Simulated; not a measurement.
# Sc6Sn2B2, r2SCAN: a self-consistent calculation at fixed positions

Program: an electronic-structure code (development build), plane waves with its own PAW datasets. The cell is a slab in vacuum. It was generated, and needn't be a real material.

## Input

Lengths are in Å, energies in eV and positions fractional. Keys for the starting density, mixing and convergence are left out.

```yaml
crystal:
  lattice:
    - [4.436443, 0.0, 0.0]
    - [0.014645, 4.405855, 0.0]
    - [0.0, 0.0, 23.73413919]
  atoms:
    - { symbol: Sc, position: [0.497431, 0.000876, 0.45379985] }
    - { symbol: Sc, position: [0.515624, 0.986643, 0.63754689] }
    - { symbol: Sc, position: [0.502758, 0.500156, 0.35924067] }
    - { symbol: Sc, position: [0.535198, 0.493897, 0.54441214] }
    - { symbol: Sc, position: [0.012836, 0.481732, 0.45603814] }
    - { symbol: Sc, position: [0.979688, 0.478214, 0.64186609] }
    - { symbol: Sn, position: [0.003827, 0.013752, 0.35813391] }
    - { symbol: Sn, position: [0.992839, 0.992798, 0.54180517] }
    - { symbol: B, position: [0.528644, 0.497063, 0.45114042] }
    - { symbol: B, position: [0.510112, 0.4721, 0.63290272] }
kpoints:
  mp_grid: { grid: [4, 4, 1], shift: [0.0, 0.5, 0.0] }
magnetization:
  spin_polarized: false
scf:
  occupations: { method: methfessel_paxton, width: 0.246 }
  lower_state_search: "off"
hamiltonian:
  pseudopotentials: { kind: paw }
  xc: r2scan
efield:
  axis: 3
  dipole_correction: true
basis:
  ecutwfc: 500
```

## Result

- Free energy: -25235.6202 eV per cell, -2523.5620 eV per atom (its zero depends on the PAW datasets)
- Energy extrapolated to zero smearing: -25235.6165 eV per cell
- Valence electrons: 100
- k-points at the start of the run: 8
- Spin: not polarised

Electrons near each atom are the smooth valence density's integral over a sphere (radii in Å: Sc 1.40, Sn 1.40, B 1.15). The spheres may overlap, only waves up to 11 Å⁻¹ are summed, and the values aren't ionic charges.

| Atom | Electrons |
|---|---|
| Sc 1 | 9.84 |
| Sc 2 | 9.74 |
| Sc 3 | 9.52 |
| Sc 4 | 9.92 |
| Sc 5 | 9.85 |
| Sc 6 | 9.71 |
| Sn 7 | 12.34 |
| Sn 8 | 12.50 |
| B 9 | 3.26 |
| B 10 | 3.14 |

Long-wave Fourier components of the smooth valence density, as its integral over the cell times exp(-iG·r), in electrons:

| h k l | d, Å | Re | Im |
|---|---|---|---|
| 0 0 1 | 23.734 | -79.1 | -0.65 |
| 0 0 2 | 11.867 | 31.7 | 0.57 |
| 0 0 3 | 7.911 | 9.19 | 0.18 |
| 0 0 4 | 5.934 | -20.6 | -0.76 |
| 0 0 5 | 4.747 | 5.24 | 0.44 |
| 1 0 0 | 4.436 | 0.50 | 3.86 |
| 0 1 0 | 4.406 | 0.45 | -2.66 |
| 1 0 1 | 4.361 | -2.53 | -5.55 |
| 1 0 -1 | 4.361 | 2.18 | -0.59 |
| 0 1 1 | 4.332 | -0.71 | -0.96 |
| 0 1 -1 | 4.332 | 0.02 | 4.84 |
| 1 0 2 | 4.155 | 3.12 | 3.55 |
| 1 0 -2 | 4.155 | -3.65 | -1.02 |
| 0 1 2 | 4.130 | 0.83 | 2.14 |

This state isn't known to be the ground state.
